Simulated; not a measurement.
# Y, a composed functional: a self-consistent calculation at fixed positions

Program: an electronic-structure code (development build), plane waves with its own PAW datasets. The system is an isolated atom, molecule or cluster in a periodic box.

## Input

Lengths are in Å, energies in eV and positions fractional. Keys for the starting density, mixing and convergence are left out.

```yaml
crystal:
  lattice:
    - [9.781352, 0.0, 0.0]
    - [0.0, 8.281276, 0.0]
    - [0.0, 0.0, 11.375391]
  atoms:
    - { symbol: "Y", position: [0.100573, 0.68847, 0.587445] }
kpoints:
  mp_grid: { grid: [1, 1, 1], shift: [0.0, 0.0, 0.0] }
magnetization:
  spin_polarized: false
scf:
  occupations: { method: fermi_dirac, width: 0.0187 }
  lower_state_search: "off"
hamiltonian:
  pseudopotentials: { kind: paw }
  xc: { exchange: { rpw86: 0.82, slater: 0.18 }, correlation: lda }
basis:
  ecutwfc: 420
```

## Result

- Free energy: -3894.2230 eV per cell, -3894.2230 eV per atom (its zero depends on the PAW datasets)
- Energy extrapolated to zero smearing: -3894.2019 eV per cell
- Valence electrons: 11
- k-points at the start of the run: 1
- Spin: not polarised

Electrons near each atom are the smooth valence density's integral over a sphere (radii in Å: Y 1.40). The spheres may overlap, only waves up to 11 Å⁻¹ are summed, and the values aren't ionic charges.

| Atom | Electrons |
|---|---|
| Y 1 | 8.68 |

Long-wave Fourier components of the smooth valence density, as its integral over the cell times exp(-iG·r), in electrons:

| h k l | d, Å | Re | Im |
|---|---|---|---|
| 0 0 1 | 11.375 | -8.69 | 5.32 |
| 1 0 0 | 9.781 | 8.00 | -5.86 |
| 0 1 0 | 8.281 | -3.59 | 8.81 |
| 1 0 1 | 7.417 | -3.52 | 8.57 |
| 1 0 -1 | 7.417 | -9.22 | 0.76 |
| 0 1 1 | 6.695 | -1.45 | -8.80 |
| 0 1 -1 | 6.695 | 7.18 | -5.29 |
| 1 1 0 | 6.320 | 2.12 | 8.45 |
| 1 -1 0 | 6.320 | -7.42 | -4.57 |
| 0 0 2 | 5.688 | 3.82 | -7.48 |
| 1 1 1 | 5.525 | -5.86 | -5.75 |
| 1 1 -1 | 5.525 | 2.46 | -7.83 |
| 1 -1 1 | 5.525 | 8.21 | 0.02 |
| 1 -1 -1 | 5.525 | 3.71 | 7.32 |

This state isn't known to be the ground state.
